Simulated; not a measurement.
# AgIr, PBE with spin-orbit coupling: a self-consistent calculation at fixed positions

Program: an electronic-structure code (development build), plane waves with its own PAW datasets. The cell is a known structure type with other elements put in, at an estimated volume. It was generated, and needn't be a real material.

## Input

Lengths are in Å, energies in eV and positions fractional. Keys for the starting density, mixing and convergence are left out.

```yaml
crystal:
  lattice:
    - [0.0, 2.40776184, 2.40776184]
    - [2.40776184, 0.0, 2.40776184]
    - [2.40776184, 2.40776184, 0.0]
  atoms:
    - { symbol: Ag, position: [0.0, 0.0, 0.0] }
    - { symbol: Ir, position: [0.5, 0.5, 0.5], spin: 1, spin_axis: [0.70711, 0.70711, 0.0] }
kpoints:
  mp_grid: { grid: [6, 6, 6], shift: [0.0, 0.0, 0.0] }
magnetization:
  noncollinear: true
  spin_orbit: true
scf:
  occupations: { method: fermi_dirac }
hamiltonian:
  pseudopotentials: { kind: paw_fr }
  xc: pbe
basis:
  ecutwfc: 420
```

## Result

- Free energy: -19555.5099 eV per cell, -9777.7549 eV per atom (its zero depends on the PAW datasets)
- Energy extrapolated to zero smearing: -19555.4780 eV per cell
- Valence electrons: 36
- k-points at the start of the run: 46
- Spin: spinor wavefunctions, with every site's spin moment under 0.01 μB

Electrons near each atom are the smooth valence density's integral over a sphere (radii in Å: Ag 1.40, Ir 1.40). The spheres may overlap, only waves up to 11 Å⁻¹ are summed, and the values aren't ionic charges.

| Atom | Electrons |
|---|---|
| Ag 1 | 19.12 |
| Ir 2 | 16.47 |

Long-wave Fourier components of the smooth valence density, as its integral over the cell times exp(-iG·r), in electrons:

| h k l | d, Å | Re | Im |
|---|---|---|---|
| 0 0 1 | 2.780 | 2.63 | 0.00 |
| 0 1 0 | 2.780 | 2.63 | 0.00 |
| 1 0 0 | 2.780 | 2.63 | 0.00 |
| 1 1 1 | 2.780 | 2.63 | 0.00 |
| 0 1 1 | 2.408 | 18.0 | 0.00 |
| 1 0 1 | 2.408 | 18.0 | 0.00 |
| 1 1 0 | 2.408 | 18.0 | 0.00 |
| 1 2 1 | 1.702 | 10.5 | 0.00 |
| 2 1 1 | 1.702 | 10.5 | 0.00 |
| 0 1 -1 | 1.702 | 10.5 | 0.00 |
| 1 0 -1 | 1.702 | 10.5 | 0.00 |
| 1 1 2 | 1.702 | 10.5 | 0.00 |
| 1 -1 0 | 1.702 | 10.5 | 0.00 |
| 0 1 2 | 1.452 | 2.03 | 0.00 |

This state isn't known to be the ground state.
